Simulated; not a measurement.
# ReO6Cs2Ca, PBE: a self-consistent calculation at fixed positions

Program: an electronic-structure code (development build), plane waves with its own PAW datasets. The cell is a known structure type with other elements put in, then strained and with its atoms displaced. It was generated, and needn't be a real material.

## Input

Lengths are in Å, energies in eV and positions fractional. Keys for the starting density, mixing and convergence are left out.

```yaml
crystal:
  lattice:
    - [0.010019, 4.337632, 4.402744]
    - [4.412202, -0.027779, 4.440542]
    - [4.392145, 4.355373, -0.007722]
  atoms:
    - { symbol: Re, position: [0.005076, 0.000778, 0.001491] }
    - { symbol: O, position: [0.76153, 0.241888, 0.241748] }
    - { symbol: O, position: [0.209593, 0.77356, 0.255613] }
    - { symbol: O, position: [0.216474, 0.781597, 0.776676] }
    - { symbol: O, position: [0.757518, 0.239768, 0.760545] }
    - { symbol: O, position: [0.227584, 0.250686, 0.764052] }
    - { symbol: O, position: [0.787168, 0.755358, 0.228221] }
    - { symbol: Cs, position: [0.238839, 0.236222, 0.257979] }
    - { symbol: Cs, position: [0.753916, 0.740179, 0.7447] }
    - { symbol: Ca, position: [0.498687, 0.497826, 0.51157] }
kpoints:
  mp_grid: { grid: [4, 4, 4], shift: [0.5, 0.5, 0.0] }
magnetization:
  spin_polarized: false
scf:
  occupations: { method: fermi_dirac }
  lower_state_search: "off"
hamiltonian:
  pseudopotentials: { kind: paw }
  xc: pbe
basis:
  ecutwfc: 420
```

## Result

- Free energy: -27432.6505 eV per cell, -2743.2650 eV per atom (its zero depends on the PAW datasets)
- Energy extrapolated to zero smearing: -27432.5278 eV per cell
- Valence electrons: 79
- k-points at the start of the run: 32
- Spin: not polarised

Electrons near each atom are the smooth valence density's integral over a sphere (radii in Å: Re 1.40, O 0.95, Cs 1.40, Ca 1.40). The spheres may overlap, only waves up to 11 Å⁻¹ are summed, and the values aren't ionic charges.

| Atom | Electrons |
|---|---|
| Re 1 | 13.58 |
| O 2 | 5.51 |
| O 3 | 5.56 |
| O 4 | 5.58 |
| O 5 | 5.53 |
| O 6 | 5.53 |
| O 7 | 5.53 |
| Cs 8 | 6.73 |
| Cs 9 | 6.73 |
| Ca 10 | 8.62 |

Long-wave Fourier components of the smooth valence density, as its integral over the cell times exp(-iG·r), in electrons:

| h k l | d, Å | Re | Im |
|---|---|---|---|
| 0 1 0 | 5.107 | 6.64 | -0.37 |
| 0 0 1 | 5.076 | 5.91 | 0.41 |
| 1 1 1 | 5.064 | 6.21 | -0.27 |
| 1 0 0 | 5.049 | 9.54 | -0.20 |
| 1 1 0 | 4.425 | 18.3 | 0.04 |
| 0 1 1 | 4.397 | 18.3 | -0.81 |
| 1 0 1 | 4.360 | 18.1 | -1.73 |
| 1 2 1 | 3.130 | 11.7 | 1.92 |
| 0 1 -1 | 3.122 | 11.4 | 1.26 |
| 1 0 -1 | 3.109 | 11.8 | 1.36 |
| 1 -1 0 | 3.100 | 11.9 | -3.39 |
| 1 1 2 | 3.093 | 11.4 | 0.62 |
| 2 1 1 | 3.090 | 11.7 | -0.38 |
| 1 2 0 | 2.676 | 1.14 | -0.42 |

This state isn't known to be the ground state.
